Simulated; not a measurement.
# Ni2F4, r2SCAN: a self-consistent calculation at fixed positions

Program: an electronic-structure code (development build), plane waves with its own PAW datasets. The cell matches entry 2100985 of the Crystallography Open Database, at 1.011 times its volume per atom.

## Input

Lengths are in Å, energies in eV and positions fractional. Keys for the starting density, mixing and convergence are left out.

```yaml
crystal:
  lattice:
    - [4.66700577, 0.0, 0.0]
    - [0.0, 4.66700577, 0.0]
    - [0.0, 0.0, 3.09507688]
  atoms:
    - { symbol: Ni, position: [0.0, 0.0, 0.0], spin: 2.0 }
    - { symbol: Ni, position: [0.5, 0.5, 0.5], spin: -2.0 }
    - { symbol: F, position: [0.30356, 0.30356, 0.0], spin: 0.0 }
    - { symbol: F, position: [0.19644, 0.80356, 0.5], spin: 0.0 }
    - { symbol: F, position: [0.69644, 0.69644, 0.0], spin: 0.0 }
    - { symbol: F, position: [0.80356, 0.19644, 0.5], spin: 0.0 }
kpoints:
  mp_grid: { grid: [4, 4, 6], shift: [0.5, 0.5, 0.5] }
magnetization:
  spin_polarized: true
scf:
  occupations: { method: fermi_dirac }
hamiltonian:
  pseudopotentials: { kind: paw }
  xc: r2scan
total_charge: 2
basis:
  ecutwfc: 500
```

## Result

- Free energy: -14941.8265 eV per cell, -2490.3044 eV per atom (its zero depends on the PAW datasets)
- Energy extrapolated to zero smearing: -14941.8240 eV per cell
- Valence electrons: 62
- k-points at the start of the run: 18
- Spin: collinear
- Total spin moment of the cell: about 0.0 μB

Electrons near each atom are the smooth valence density's integral over a sphere (radii in Å: Ni 1.38, F 0.96). The spheres may overlap, only waves up to 11 Å⁻¹ are summed, and the values aren't ionic charges. The spin moments are the program's own, from other spheres that don't overlap.

| Atom | Electrons | Spin moment, μB |
|---|---|---|
| Ni 1 | 16.95 | 2.30 |
| Ni 2 | 16.95 | -2.30 |
| F 3 | 6.62 | -0.07 |
| F 4 | 6.62 | 0.07 |
| F 5 | 6.62 | -0.07 |
| F 6 | 6.62 | 0.07 |

Long-wave Fourier components of the smooth valence density, as its integral over the cell times exp(-iG·r), in electrons:

| h k l | d, Å | Re | Im |
|---|---|---|---|
| 1 1 0 | 3.300 | 29.7 | 0.00 |
| 1 -1 0 | 3.300 | 29.7 | 0.00 |
| 0 1 1 | 2.579 | 17.8 | 0.00 |
| 0 1 -1 | 2.579 | 17.8 | 0.00 |
| 1 0 1 | 2.579 | 17.8 | 0.00 |
| 1 0 -1 | 2.579 | 17.8 | 0.00 |
| 0 2 0 | 2.333 | 8.82 | 0.00 |
| 2 0 0 | 2.333 | 8.82 | 0.00 |
| 1 1 1 | 2.257 | -15.8 | 0.00 |
| 1 1 -1 | 2.257 | -15.8 | 0.00 |
| 1 -1 1 | 2.257 | 15.8 | 0.00 |
| 1 -1 -1 | 2.257 | 15.8 | 0.00 |
| 1 2 0 | 2.087 | 9.73 | 0.00 |
| 1 -2 0 | 2.087 | -9.73 | 0.00 |

This state isn't known to be the ground state.
